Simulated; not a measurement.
# Ca2Sn2B4O12Br, r2SCAN: a self-consistent calculation at fixed positions

Program: an electronic-structure code (development build), plane waves with its own PAW datasets. The cell is a crystal's, with a point defect. It was generated, and needn't be a real material.

## Input

Lengths are in Å, energies in eV and positions fractional. Keys for the starting density, mixing and convergence are left out.

```yaml
crystal:
  lattice:
    - [7.588618, 4.363017, -0.061517]
    - [-2.560307, 4.416308, 0.002324]
    - [-2.580142, 1.463608, 5.583273]
  atoms:
    - { symbol: Ca, position: [0.998949, 0.010493, 0.99324] }
    - { symbol: Ca, position: [0.504194, 0.509842, 0.993735] }
    - { symbol: Sn, position: [0.253811, 0.248051, 0.503732] }
    - { symbol: Sn, position: [0.76124, 0.731413, 0.493789] }
    - { symbol: B, position: [0.118737, 0.63704, 0.713856] }
    - { symbol: B, position: [0.623604, 0.143736, 0.720147] }
    - { symbol: B, position: [0.383391, 0.867667, 0.27741] }
    - { symbol: B, position: [0.874103, 0.355311, 0.287298] }
    - { symbol: O, position: [0.258382, 0.475654, 0.721035] }
    - { symbol: O, position: [0.757951, 0.975029, 0.719928] }
    - { symbol: O, position: [0.132549, 0.921433, 0.71289] }
    - { symbol: O, position: [0.640745, 0.426453, 0.719355] }
    - { symbol: O, position: [0.468124, 0.021464, 0.717792] }
    - { symbol: O, position: [0.971788, 0.526743, 0.716612] }
    - { symbol: O, position: [0.243119, 0.026741, 0.279886] }
    - { symbol: O, position: [0.743715, 0.525416, 0.277348] }
    - { symbol: O, position: [0.365473, 0.576838, 0.27497] }
    - { symbol: O, position: [0.862821, 0.095066, 0.278378] }
    - { symbol: O, position: [0.028026, 0.47903, 0.281815] }
    - { symbol: O, position: [0.523434, 0.985118, 0.264836] }
    - { symbol: Br, position: [0.4839, 0.897965, 0.548181] }
kpoints:
  mp_grid: { grid: [2, 4, 3], shift: [0.5, 0.0, 0.0] }
magnetization:
  spin_polarized: false
scf:
  occupations: { method: fermi_dirac }
  lower_state_search: "off"
hamiltonian:
  pseudopotentials: { kind: paw }
  xc: r2scan
total_charge: 2
basis:
  ecutwfc: 500
```

## Result

- Free energy: -25979.6107 eV per cell, -1237.1243 eV per atom (its zero depends on the PAW datasets)
- Energy extrapolated to zero smearing: -25979.5336 eV per cell
- Valence electrons: 137
- k-points at the start of the run: 12
- Spin: not polarised

Electrons near each atom are the smooth valence density's integral over a sphere (radii in Å: Ca 1.40, Sn 1.40, B 1.15, O 0.95, Br 1.40). The spheres may overlap, only waves up to 11 Å⁻¹ are summed, and the values aren't ionic charges.

| Atom | Electrons |
|---|---|
| Ca 1 | 8.27 |
| Ca 2 | 8.37 |
| Sn 3 | 12.36 |
| Sn 4 | 12.33 |
| B 5 | 4.49 |
| B 6 | 4.30 |
| B 7 | 4.98 |
| B 8 | 4.78 |
| O 9 | 5.80 |
| O 10 | 5.77 |
| O 11 | 5.78 |
| O 12 | 5.81 |
| O 13 | 6.27 |
| O 14 | 5.88 |
| O 15 | 5.79 |
| O 16 | 5.87 |
| O 17 | 5.75 |
| O 18 | 5.86 |
| O 19 | 5.76 |
| O 20 | 5.98 |
| Br 21 | 8.92 |

Long-wave Fourier components of the smooth valence density, as its integral over the cell times exp(-iG·r), in electrons:

| h k l | d, Å | Re | Im |
|---|---|---|---|
| 1 0 0 | 8.438 | -4.97 | -0.27 |
| 0 0 1 | 5.571 | -25.7 | 1.62 |
| 1 0 -1 | 5.349 | 2.63 | 1.86 |
| 0 1 1 | 4.643 | -3.33 | -1.37 |
| 0 1 0 | 4.639 | 1.89 | 2.12 |
| 1 -1 -1 | 4.278 | -5.16 | 1.13 |
| 1 1 0 | 4.264 | -12.0 | -4.82 |
| 2 0 0 | 4.219 | -5.86 | 3.21 |
| 1 0 1 | 4.168 | 3.15 | 0.11 |
| 2 0 -1 | 3.900 | 12.3 | -4.01 |
| 1 -1 0 | 3.892 | 11.9 | 0.17 |
| 1 1 1 | 3.885 | 17.7 | 2.03 |
| 2 -1 -1 | 3.316 | -4.72 | 0.94 |
| 2 1 0 | 3.304 | 2.88 | 3.51 |

This state isn't known to be the ground state.
